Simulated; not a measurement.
# Li2Be2Si2O6, a composed functional: a self-consistent calculation at fixed positions

Program: an electronic-structure code (development build), plane waves with its own PAW datasets. The cell is a known structure type with other elements put in, at an estimated volume. It was generated, and needn't be a real material.

## Input

Lengths are in Å, energies in eV and positions fractional. Keys for the starting density, mixing and convergence are left out.

```yaml
crystal:
  lattice:
    - [4.940762, 0.0, 0.0]
    - [2.424872, 4.378181, 0.0]
    - [1.944231, 1.593241, 5.771399]
  atoms:
    - { symbol: Li, position: [0.7419, 0.1288, 0.1632] }
    - { symbol: Li, position: [0.2581, 0.8712, 0.8368] }
    - { symbol: Be, position: [0.3572, 0.7275, 0.3424] }
    - { symbol: Be, position: [0.6428, 0.2725, 0.6576] }
    - { symbol: Si, position: [0.0705, 0.403, 0.2692] }
    - { symbol: Si, position: [0.9295, 0.597, 0.7308] }
    - { symbol: O, position: [0.1246, 0.688, 0.20826] }
    - { symbol: O, position: [0.8754, 0.312, 0.79174] }
    - { symbol: O, position: [0.3294, 0.0983, 0.2598] }
    - { symbol: O, position: [0.6706, 0.9017, 0.7402] }
    - { symbol: O, position: [0.2565, 0.5768, 0.66029] }
    - { symbol: O, position: [0.7435, 0.4232, 0.33971] }
kpoints:
  mp_grid: { grid: [4, 4, 3], shift: [0.5, 0.5, 0.5] }
magnetization:
  spin_polarized: false
scf:
  occupations: { method: fermi_dirac }
  lower_state_search: "off"
hamiltonian:
  pseudopotentials: { kind: paw }
  xc: { exchange: { rpbe: 0.28, pbe: 0.72 }, correlation: vwn5 }
basis:
  ecutwfc: 420
```

## Result

- Free energy: -5372.2892 eV per cell, -447.6908 eV per atom (its zero depends on the PAW datasets)
- Energy extrapolated to zero smearing: -5372.2558 eV per cell
- Valence electrons: 54
- k-points at the start of the run: 24
- Spin: not polarised

Electrons near each atom are the smooth valence density's integral over a sphere (radii in Å: Li 1.40, Be 1.31, Si 1.40, O 0.95). The spheres may overlap, only waves up to 11 Å⁻¹ are summed, and the values aren't ionic charges.

| Atom | Electrons |
|---|---|
| Li 1 | 3.02 |
| Li 2 | 3.02 |
| Be 3 | 3.09 |
| Be 4 | 3.09 |
| Si 5 | 8.67 |
| Si 6 | 8.67 |
| O 7 | 6.01 |
| O 8 | 6.01 |
| O 9 | 6.04 |
| O 10 | 6.04 |
| O 11 | 6.01 |
| O 12 | 6.01 |

Long-wave Fourier components of the smooth valence density, as its integral over the cell times exp(-iG·r), in electrons:

| h k l | d, Å | Re | Im |
|---|---|---|---|
| 0 0 1 | 5.771 | -3.17 | 0.00 |
| 1 0 0 | 4.267 | 4.32 | 0.00 |
| 0 1 0 | 4.220 | -5.25 | 0.00 |
| 1 1 1 | 4.089 | -1.66 | 0.00 |
| 0 1 1 | 3.943 | 1.18 | 0.00 |
| 1 1 0 | 3.936 | 0.49 | 0.00 |
| 1 0 1 | 3.726 | -3.50 | 0.00 |
| 1 0 -1 | 3.197 | 7.61 | 0.00 |
| 0 1 -1 | 3.043 | 7.91 | 0.00 |
| 1 1 2 | 2.947 | 17.9 | 0.00 |
| 0 0 2 | 2.886 | -24.0 | 0.00 |
| 1 1 -1 | 2.781 | 0.80 | 0.00 |
| 0 1 2 | 2.747 | 4.54 | 0.00 |
| 1 0 2 | 2.589 | -7.59 | 0.00 |

This state isn't known to be the ground state.
